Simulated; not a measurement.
# Cd2Ta6, PBE: a self-consistent calculation at fixed positions

Program: an electronic-structure code (development build), plane waves with its own PAW datasets. The cell is a known structure type with other elements put in, at an estimated volume. It was generated, and needn't be a real material.

## Input

Lengths are in Å, energies in eV and positions fractional. Keys for the starting density, mixing and convergence are left out.

```yaml
crystal:
  lattice:
    - [4.931336, 0.0, 0.0]
    - [-2.465668, 4.270665, 0.0]
    - [0.0, 0.0, 8.739363]
  atoms:
    - { symbol: Cd, position: [0.3333, 0.6667, 0.25] }
    - { symbol: Cd, position: [0.6666, 0.3333, 0.75] }
    - { symbol: Ta, position: [0.0, 0.0, 0.25] }
    - { symbol: Ta, position: [0.0, 0.0, 0.75] }
    - { symbol: Ta, position: [0.3333, 0.6667, 0.583] }
    - { symbol: Ta, position: [0.6666, 0.3333, 0.083] }
    - { symbol: Ta, position: [0.3333, 0.6667, 0.917] }
    - { symbol: Ta, position: [0.6667, 0.3334, 0.417] }
kpoints:
  mp_grid: { grid: [4, 4, 2], shift: [0.0, 0.0, 0.0] }
magnetization:
  spin_polarized: false
scf:
  occupations: { method: fermi_dirac }
  lower_state_search: "off"
hamiltonian:
  pseudopotentials: { kind: paw }
  xc: pbe
basis:
  ecutwfc: 420
```

## Result

- Free energy: -76095.7070 eV per cell, -9511.9634 eV per atom (its zero depends on the PAW datasets)
- Energy extrapolated to zero smearing: -76095.5565 eV per cell
- Valence electrons: 118
- k-points at the start of the run: 20
- Spin: not polarised

Electrons near each atom are the smooth valence density's integral over a sphere (radii in Å: Cd 1.40, Ta 1.40). The spheres may overlap, only waves up to 11 Å⁻¹ are summed, and the values aren't ionic charges.

| Atom | Electrons |
|---|---|
| Cd 1 | 19.02 |
| Cd 2 | 19.02 |
| Ta 3 | 10.83 |
| Ta 4 | 10.83 |
| Ta 5 | 10.89 |
| Ta 6 | 10.89 |
| Ta 7 | 10.89 |
| Ta 8 | 10.89 |

Long-wave Fourier components of the smooth valence density, as its integral over the cell times exp(-iG·r), in electrons:

| h k l | d, Å | Re | Im |
|---|---|---|---|
| 0 0 2 | 4.370 | -32.6 | 0.00 |
| 0 1 0 | 4.271 | -16.2 | 0.00 |
| 1 0 0 | 4.271 | -16.2 | -0.01 |
| 1 -1 0 | 4.271 | -16.2 | -0.01 |
| 0 1 1 | 3.837 | 12.4 | 0.00 |
| 0 1 -1 | 3.837 | -12.4 | 0.00 |
| 1 0 1 | 3.837 | -12.4 | -0.01 |
| 1 0 -1 | 3.837 | 12.4 | 0.00 |
| 1 -1 1 | 3.837 | 12.4 | 0.00 |
| 1 -1 -1 | 3.837 | -12.4 | 0.00 |
| 0 1 2 | 3.054 | -6.09 | 0.00 |
| 0 1 -2 | 3.054 | -6.09 | 0.00 |
| 1 0 2 | 3.054 | -6.08 | 0.01 |
| 1 0 -2 | 3.054 | -6.08 | 0.00 |

This state isn't known to be the ground state.
